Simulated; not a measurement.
# In3Tm, a composed functional: a self-consistent calculation at fixed positions

Program: an electronic-structure code (development build), plane waves with its own PAW datasets. The cell is a known structure type with other elements put in, at an estimated volume. It was generated, and needn't be a real material.

## Input

Lengths are in Å, energies in eV and positions fractional. Keys for the starting density, mixing and convergence are left out.

```yaml
crystal:
  lattice:
    - [4.504769, 0.0, 0.0]
    - [0.0, 4.504769, 0.0]
    - [0.0, 0.0, 4.504769]
  atoms:
    - { symbol: In, position: [0.0, 0.5, 0.5] }
    - { symbol: In, position: [0.5, 0.0, 0.5] }
    - { symbol: In, position: [0.5, 0.5, 0.0] }
    - { symbol: Tm, position: [0.0, 0.0, 0.0] }
kpoints:
  mp_grid: { grid: [4, 4, 4], shift: [0.5, 0.5, 0.5] }
magnetization:
  spin_polarized: false
scf:
  occupations: { method: fermi_dirac }
  lower_state_search: "off"
hamiltonian:
  pseudopotentials: { kind: paw }
  xc: { exchange: rpbe, correlation: pbe }
basis:
  ecutwfc: 420
```

## Result

- Free energy: -29743.2435 eV per cell, -7435.8109 eV per atom (its zero depends on the PAW datasets)
- Energy extrapolated to zero smearing: -29743.0689 eV per cell
- Valence electrons: 62
- k-points at the start of the run: 4
- Spin: not polarised

Electrons near each atom are the smooth valence density's integral over a sphere (radii in Å: In 1.40, Tm 1.40). The spheres may overlap, only waves up to 11 Å⁻¹ are summed, and the values aren't ionic charges.

| Atom | Electrons |
|---|---|
| In 1 | 11.54 |
| In 2 | 11.54 |
| In 3 | 11.54 |
| Tm 4 | 21.02 |

Long-wave Fourier components of the smooth valence density, as its integral over the cell times exp(-iG·r), in electrons:

| h k l | d, Å | Re | Im |
|---|---|---|---|
| 0 0 1 | 4.505 | 9.06 | 0.00 |
| 0 1 0 | 4.505 | 9.06 | 0.00 |
| 1 0 0 | 4.505 | 9.06 | 0.00 |
| 0 1 1 | 3.185 | 8.31 | 0.00 |
| 0 1 -1 | 3.185 | 8.31 | 0.00 |
| 1 0 1 | 3.185 | 8.31 | 0.00 |
| 1 0 -1 | 3.185 | 8.31 | 0.00 |
| 1 1 0 | 3.185 | 8.31 | 0.00 |
| 1 -1 0 | 3.185 | 8.31 | 0.00 |
| 1 1 1 | 2.601 | 34.1 | 0.00 |
| 1 1 -1 | 2.601 | 34.1 | 0.00 |
| 1 -1 1 | 2.601 | 34.1 | 0.00 |
| 1 -1 -1 | 2.601 | 34.1 | 0.00 |
| 0 0 2 | 2.252 | 29.6 | 0.00 |

This state isn't known to be the ground state.
